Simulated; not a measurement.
# P2LiZn2, HSE06: a self-consistent calculation at fixed positions

Program: an electronic-structure code (development build), plane waves with its own PAW datasets. The cell is a known structure type with other elements put in, at an estimated volume. It was generated, and needn't be a real material.

## Input

Lengths are in Å, energies in eV and positions fractional. Keys for the starting density, mixing and convergence are left out.

```yaml
crystal:
  lattice:
    - [3.801985, 0.0, 0.0]
    - [-1.900992, 3.292618, 0.0]
    - [0.0, 0.0, 6.403631]
  atoms:
    - { symbol: P, position: [0.3333, 0.6667, 0.2583] }
    - { symbol: P, position: [0.6667, 0.3333, 0.7417] }
    - { symbol: Li, position: [0.0, 0.0, 0.0] }
    - { symbol: Zn, position: [0.3333, 0.6667, 0.6303] }
    - { symbol: Zn, position: [0.6667, 0.3333, 0.3697] }
kpoints:
  mp_grid: { grid: [3, 3, 2], shift: [0, 0, 0] }
magnetization:
  spin_polarized: false
scf:
  occupations: { method: fermi_dirac, width: 0.0209 }
hamiltonian:
  pseudopotentials: { kind: paw }
  xc: hse06
basis:
  ecutwfc: 420
```

## Result

The hybrid ran on the mesh above. Its free energy and density were then corrected to a 6×6×3 mesh, by adding the change that a PBE run showed between the two meshes.

- Free energy: -8356.1711 eV per cell, -1671.2342 eV per atom (its zero depends on the PAW datasets)
- Valence electrons: 37
- k-points at the start of the run: 8
- Spin: not polarised

Electrons near each atom are the smooth valence density's integral over a sphere (radii in Å: P 1.39, Li 1.40, Zn 1.40). The spheres may overlap, only waves up to 11 Å⁻¹ are summed, and the values aren't ionic charges.

| Atom | Electrons |
|---|---|
| P 1 | 4.70 |
| P 2 | 4.70 |
| Li 3 | 2.63 |
| Zn 4 | 11.72 |
| Zn 5 | 11.72 |

Long-wave Fourier components of the smooth valence density, as its integral over the cell times exp(-iG·r), in electrons:

| h k l | d, Å | Re | Im |
|---|---|---|---|
| 0 0 1 | 6.404 | -12.8 | 0.00 |
| 0 1 0 | 3.293 | -9.11 | 0.00 |
| 1 0 0 | 3.293 | -9.11 | 0.00 |
| 1 -1 0 | 3.293 | -9.14 | 0.00 |
| 0 0 2 | 3.202 | -3.38 | 0.00 |
| 0 1 1 | 2.928 | -0.03 | 0.00 |
| 0 1 -1 | 2.928 | 15.2 | 0.00 |
| 1 0 1 | 2.928 | 15.2 | 0.00 |
| 1 0 -1 | 2.928 | -0.03 | 0.00 |
| 1 -1 -1 | 2.928 | 15.1 | 0.00 |
| 0 1 2 | 2.296 | 14.9 | 0.00 |
| 0 1 -2 | 2.296 | -9.34 | 0.00 |
| 1 0 2 | 2.296 | -9.34 | 0.00 |
| 1 0 -2 | 2.296 | 14.9 | 0.00 |

This state isn't known to be the ground state.
